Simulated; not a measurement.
# Al2Sn2Lu3, revPBE: a self-consistent calculation at fixed positions

Program: an electronic-structure code (development build), plane waves with its own PAW datasets. The cell is a known structure type with other elements put in, at an estimated volume. It was generated, and needn't be a real material.

## Input

Lengths are in Å, energies in eV and positions fractional. Keys for the starting density, mixing and convergence are left out.

```yaml
crystal:
  lattice:
    - [0.0, 0.0, 4.884485]
    - [4.290501, 0.0, 0.0]
    - [2.145251, 9.635416, -2.442242]
  atoms:
    - { symbol: Al, position: [0.4378, 0.0622, 0.8756] }
    - { symbol: Al, position: [0.5622, 0.9378, 0.1244] }
    - { symbol: Sn, position: [0.3629, 0.6371, 0.7258] }
    - { symbol: Sn, position: [0.6371, 0.3629, 0.2742] }
    - { symbol: Lu, position: [0.0, 0.5, 0.0] }
    - { symbol: Lu, position: [0.1829, 0.8171, 0.3658] }
    - { symbol: Lu, position: [0.8171, 0.1829, 0.6342] }
kpoints:
  mp_grid: { grid: [4, 4, 2], shift: [0.0, 0.5, 0.5] }
magnetization:
  spin_polarized: false
scf:
  occupations: { method: fermi_dirac }
  lower_state_search: "off"
hamiltonian:
  pseudopotentials: { kind: paw }
  xc: revpbe
basis:
  ecutwfc: 420
```

## Result

- Free energy: -57365.0525 eV per cell, -8195.0075 eV per atom (its zero depends on the PAW datasets)
- Energy extrapolated to zero smearing: -57364.9913 eV per cell
- Valence electrons: 109
- k-points at the start of the run: 16
- Spin: not polarised

Electrons near each atom are the smooth valence density's integral over a sphere (radii in Å: Al 1.40, Sn 1.40, Lu 1.40). The spheres may overlap, only waves up to 11 Å⁻¹ are summed, and the values aren't ionic charges.

| Atom | Electrons |
|---|---|
| Al 1 | 2.20 |
| Al 2 | 2.20 |
| Sn 3 | 12.36 |
| Sn 4 | 12.36 |
| Lu 5 | 22.60 |
| Lu 6 | 22.63 |
| Lu 7 | 22.63 |

Long-wave Fourier components of the smooth valence density, as its integral over the cell times exp(-iG·r), in electrons:

| h k l | d, Å | Re | Im |
|---|---|---|---|
| 0 0 1 | 9.635 | -8.18 | 0.00 |
| 0 0 2 | 4.818 | -4.92 | 0.00 |
| 1 0 0 | 4.735 | 20.7 | 0.00 |
| 1 0 -1 | 4.735 | 20.7 | 0.00 |
| 0 1 1 | 4.188 | -14.6 | 0.00 |
| 0 1 0 | 4.188 | -14.6 | 0.00 |
| 1 0 1 | 3.888 | -1.70 | 0.00 |
| 1 0 -2 | 3.888 | -1.70 | 0.00 |
| 0 1 2 | 3.568 | -37.6 | 0.00 |
| 0 1 -1 | 3.568 | -37.6 | 0.00 |
| 1 1 0 | 3.224 | 33.8 | 0.00 |
| 1 -1 -1 | 3.224 | 33.8 | 0.00 |
| 0 0 3 | 3.212 | 53.4 | 0.00 |
| 1 1 1 | 3.057 | -43.4 | 0.00 |

This state isn't known to be the ground state.
